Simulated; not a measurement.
# Sc4O8Cu4, PBE +U: a self-consistent calculation at fixed positions

Program: an electronic-structure code (development build), plane waves with its own PAW datasets. The cell matches entry 1531592 of the Crystallography Open Database, at 1.047 times its volume per atom.

## Input

Lengths are in Å, energies in eV and positions fractional. Keys for the starting density, mixing and convergence are left out.

```yaml
crystal:
  lattice:
    - [6.57331159, 0.0, 0.0]
    - [-1.6433279, 2.84632617, 0.0]
    - [0.0, 0.0, 11.54355974]
  atoms:
    - { symbol: Sc, position: [0.0, 0.0, 0.0] }
    - { symbol: Sc, position: [0.5, 0.0, 0.0] }
    - { symbol: Sc, position: [0.0, 0.0, 0.5] }
    - { symbol: Sc, position: [0.5, 0.0, 0.5] }
    - { symbol: O, position: [0.16665, 0.6667, 0.0894] }
    - { symbol: O, position: [0.66665, 0.6667, 0.0894] }
    - { symbol: O, position: [0.3333, 0.3333, 0.5894] }
    - { symbol: O, position: [0.8333, 0.3333, 0.5894] }
    - { symbol: O, position: [0.16665, 0.6667, 0.4106] }
    - { symbol: O, position: [0.66665, 0.6667, 0.4106] }
    - { symbol: O, position: [0.33335, 0.3334, 0.9106] }
    - { symbol: O, position: [0.83335, 0.3334, 0.9106] }
    - { symbol: Cu, position: [0.16665, 0.6667, 0.25] }
    - { symbol: Cu, position: [0.66665, 0.6667, 0.25] }
    - { symbol: Cu, position: [0.3333, 0.3333, 0.75] }
    - { symbol: Cu, position: [0.8333, 0.3333, 0.75] }
kpoints:
  mp_grid: { grid: [3, 6, 2], shift: [0.5, 0.0, 0.0] }
magnetization:
  spin_polarized: true
scf:
  occupations: { method: cold, width: 0.242 }
hamiltonian:
  pseudopotentials: { kind: paw }
  xc: pbe
  hubbard:
    projectors: all-electron-ortho-atomic
    sites: [{ species: Cu, l: d, u_eff: 1.05 }]
basis:
  ecutwfc: 420
```

## Result

- Free energy: -39600.8183 eV per cell, -2475.0511 eV per atom (its zero depends on the PAW datasets)
- Energy extrapolated to zero smearing: -39600.8183 eV per cell
- Valence electrons: 168
- k-points at the start of the run: 20
- Spin: collinear, with every site's spin moment under 0.01 μB

Electrons near each atom are the smooth valence density's integral over a sphere (radii in Å: Sc 1.40, O 0.95, Cu 1.40). The spheres may overlap, only waves up to 11 Å⁻¹ are summed, and the values aren't ionic charges.

| Atom | Electrons |
|---|---|
| Sc 1 | 9.80 |
| Sc 2 | 9.80 |
| Sc 3 | 9.80 |
| Sc 4 | 9.80 |
| O 5 | 5.74 |
| O 6 | 5.74 |
| O 7 | 5.74 |
| O 8 | 5.74 |
| O 9 | 5.74 |
| O 10 | 5.74 |
| O 11 | 5.74 |
| O 12 | 5.74 |
| Cu 13 | 18.87 |
| Cu 14 | 18.87 |
| Cu 15 | 18.87 |
| Cu 16 | 18.87 |

Long-wave Fourier components of the smooth valence density, as its integral over the cell times exp(-iG·r), in electrons:

| h k l | d, Å | Re | Im |
|---|---|---|---|
| 0 0 2 | 5.772 | -14.2 | 0.00 |
| 0 0 4 | 2.886 | 59.9 | 0.00 |
| 2 -1 0 | 2.846 | -21.9 | -0.01 |
| 2 0 0 | 2.846 | -21.9 | -0.01 |
| 0 1 0 | 2.846 | -21.9 | 0.00 |
| 2 -1 1 | 2.764 | 64.1 | 0.02 |
| 2 -1 -1 | 2.764 | -64.1 | -0.02 |
| 2 0 1 | 2.764 | -64.1 | -0.02 |
| 2 0 -1 | 2.764 | 64.1 | 0.02 |
| 0 1 1 | 2.764 | 64.1 | 0.00 |
| 0 1 -1 | 2.764 | -64.1 | 0.00 |
| 2 -1 2 | 2.553 | 41.6 | 0.01 |
| 2 -1 -2 | 2.553 | 41.6 | 0.01 |
| 2 0 2 | 2.553 | 41.6 | 0.01 |

This state isn't known to be the ground state.
